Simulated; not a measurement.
# SO4Cr, a composed functional: a self-consistent calculation at fixed positions

Program: an electronic-structure code (development build), plane waves with its own PAW datasets. The cell is a known structure type with other elements put in, at an estimated volume. It was generated, and needn't be a real material.

## Input

Lengths are in Å, energies in eV and positions fractional. Keys for the starting density, mixing and convergence are left out.

```yaml
crystal:
  lattice:
    - [0.0, 3.51778479, 3.51778479]
    - [3.51778479, 0.0, 3.51778479]
    - [3.51778479, 3.51778479, 0.0]
  atoms:
    - { symbol: S, position: [0.0, 0.0, 0.0] }
    - { symbol: O, position: [0.88, 0.88, 0.88] }
    - { symbol: O, position: [0.88, 0.88, 0.36] }
    - { symbol: O, position: [0.36, 0.88, 0.88] }
    - { symbol: O, position: [0.88, 0.36, 0.88] }
    - { symbol: Cr, position: [0.75, 0.75, 0.75] }
kpoints:
  mp_grid: { grid: [5, 5, 5], shift: [0.0, 0.0, 0.0] }
magnetization:
  spin_polarized: false
scf:
  occupations: { method: methfessel_paxton, width: 0.0971 }
  lower_state_search: "off"
hamiltonian:
  pseudopotentials: { kind: paw }
  xc: { exchange: r2scan, correlation: pbe }
basis:
  ecutwfc: 500
```

## Result

- Free energy: -6551.9094 eV per cell, -1091.9849 eV per atom (its zero depends on the PAW datasets)
- Energy extrapolated to zero smearing: -6551.9091 eV per cell
- Valence electrons: 44
- k-points at the start of the run: 10
- Spin: not polarised

Electrons near each atom are the smooth valence density's integral over a sphere (radii in Å: S 1.32, O 0.95, Cr 1.40). The spheres may overlap, only waves up to 11 Å⁻¹ are summed, and the values aren't ionic charges.

| Atom | Electrons |
|---|---|
| S 1 | 10.54 |
| O 2 | 6.28 |
| O 3 | 6.28 |
| O 4 | 6.28 |
| O 5 | 6.28 |
| Cr 6 | 18.18 |

Long-wave Fourier components of the smooth valence density, as its integral over the cell times exp(-iG·r), in electrons:

| h k l | d, Å | Re | Im |
|---|---|---|---|
| 0 0 1 | 4.062 | 11.4 | 17.6 |
| 0 1 0 | 4.062 | 11.4 | 17.6 |
| 1 0 0 | 4.062 | 11.4 | 17.6 |
| 1 1 1 | 4.062 | 11.4 | -17.6 |
| 0 1 1 | 3.518 | -6.22 | 0.00 |
| 1 0 1 | 3.518 | -6.22 | 0.00 |
| 1 1 0 | 3.518 | -6.22 | 0.00 |
| 0 1 -1 | 2.487 | 9.82 | 0.00 |
| 1 0 -1 | 2.487 | 9.82 | 0.00 |
| 1 1 2 | 2.487 | 9.82 | 0.00 |
| 1 2 1 | 2.487 | 9.82 | 0.00 |
| 1 -1 0 | 2.487 | 9.82 | 0.00 |
| 2 1 1 | 2.487 | 9.82 | 0.00 |
| 0 1 2 | 2.121 | -3.60 | -2.39 |

This state isn't known to be the ground state.
